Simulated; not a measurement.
# Ag6TeCs2, r2SCAN: a self-consistent calculation at fixed positions

Program: an electronic-structure code (development build), plane waves with its own PAW datasets. The cell is a known structure type with other elements put in, at an estimated volume, with no exact symmetry. It was generated, and needn't be a real material.

## Input

Lengths are in Å, energies in eV and positions fractional. Keys for the starting density, mixing and convergence are left out.

```yaml
crystal:
  lattice:
    - [0.12928856, 5.08492109, 5.17047229]
    - [5.09831737, 0.22071834, 5.07904251]
    - [5.27185673, 5.16703168, 0.04717899]
  atoms:
    - { symbol: Ag, position: [0.743618, 0.232669, 0.258602] }
    - { symbol: Ag, position: [0.266076, 0.724145, 0.244133] }
    - { symbol: Ag, position: [0.234057, 0.758493, 0.748677] }
    - { symbol: Ag, position: [0.765936, 0.244908, 0.730454] }
    - { symbol: Ag, position: [0.257382, 0.247978, 0.729042] }
    - { symbol: Ag, position: [0.744323, 0.754817, 0.244246] }
    - { symbol: Te, position: [0.014039, 0.973171, 0.001469] }
    - { symbol: Cs, position: [0.237295, 0.284858, 0.239512] }
    - { symbol: Cs, position: [0.751298, 0.754414, 0.75557] }
kpoints:
  mp_grid: { grid: [3, 3, 3], shift: [0.5, 0.5, 0.5] }
magnetization:
  spin_polarized: false
scf:
  occupations: { method: fermi_dirac }
  lower_state_search: "off"
hamiltonian:
  pseudopotentials: { kind: paw }
  xc: r2scan
basis:
  ecutwfc: 500
```

## Result

- Free energy: -63985.4492 eV per cell, -7109.4944 eV per atom (its zero depends on the PAW datasets)
- Energy extrapolated to zero smearing: -63985.3519 eV per cell
- Valence electrons: 148
- k-points at the start of the run: 14
- Spin: not polarised

Electrons near each atom are the smooth valence density's integral over a sphere (radii in Å: Ag 1.40, Te 1.40, Cs 1.40). The spheres may overlap, only waves up to 11 Å⁻¹ are summed, and the values aren't ionic charges.

| Atom | Electrons |
|---|---|
| Ag 1 | 18.00 |
| Ag 2 | 18.07 |
| Ag 3 | 18.12 |
| Ag 4 | 18.00 |
| Ag 5 | 18.00 |
| Ag 6 | 18.06 |
| Te 7 | 14.53 |
| Cs 8 | 6.72 |
| Cs 9 | 6.71 |

Long-wave Fourier components of the smooth valence density, as its integral over the cell times exp(-iG·r), in electrons:

| h k l | d, Å | Re | Im |
|---|---|---|---|
| 1 1 1 | 6.017 | 16.0 | 1.12 |
| 0 0 1 | 5.941 | 10.1 | -0.35 |
| 1 0 0 | 5.814 | 13.6 | -1.08 |
| 0 1 0 | 5.675 | 13.2 | 2.21 |
| 0 1 1 | 5.113 | 33.2 | 11.4 |
| 1 1 0 | 5.099 | 33.7 | 5.61 |
| 1 0 1 | 5.008 | 33.7 | 2.90 |
| 1 1 2 | 3.690 | -9.41 | -1.37 |
| 1 0 -1 | 3.629 | -9.54 | -5.93 |
| 2 1 1 | 3.624 | -9.67 | 2.50 |
| 1 2 1 | 3.593 | -10.1 | 1.29 |
| 0 1 -1 | 3.524 | -9.70 | 4.36 |
| 1 -1 0 | 3.475 | -9.26 | 2.88 |
| 0 1 2 | 3.130 | 5.53 | 0.90 |

This state isn't known to be the ground state.
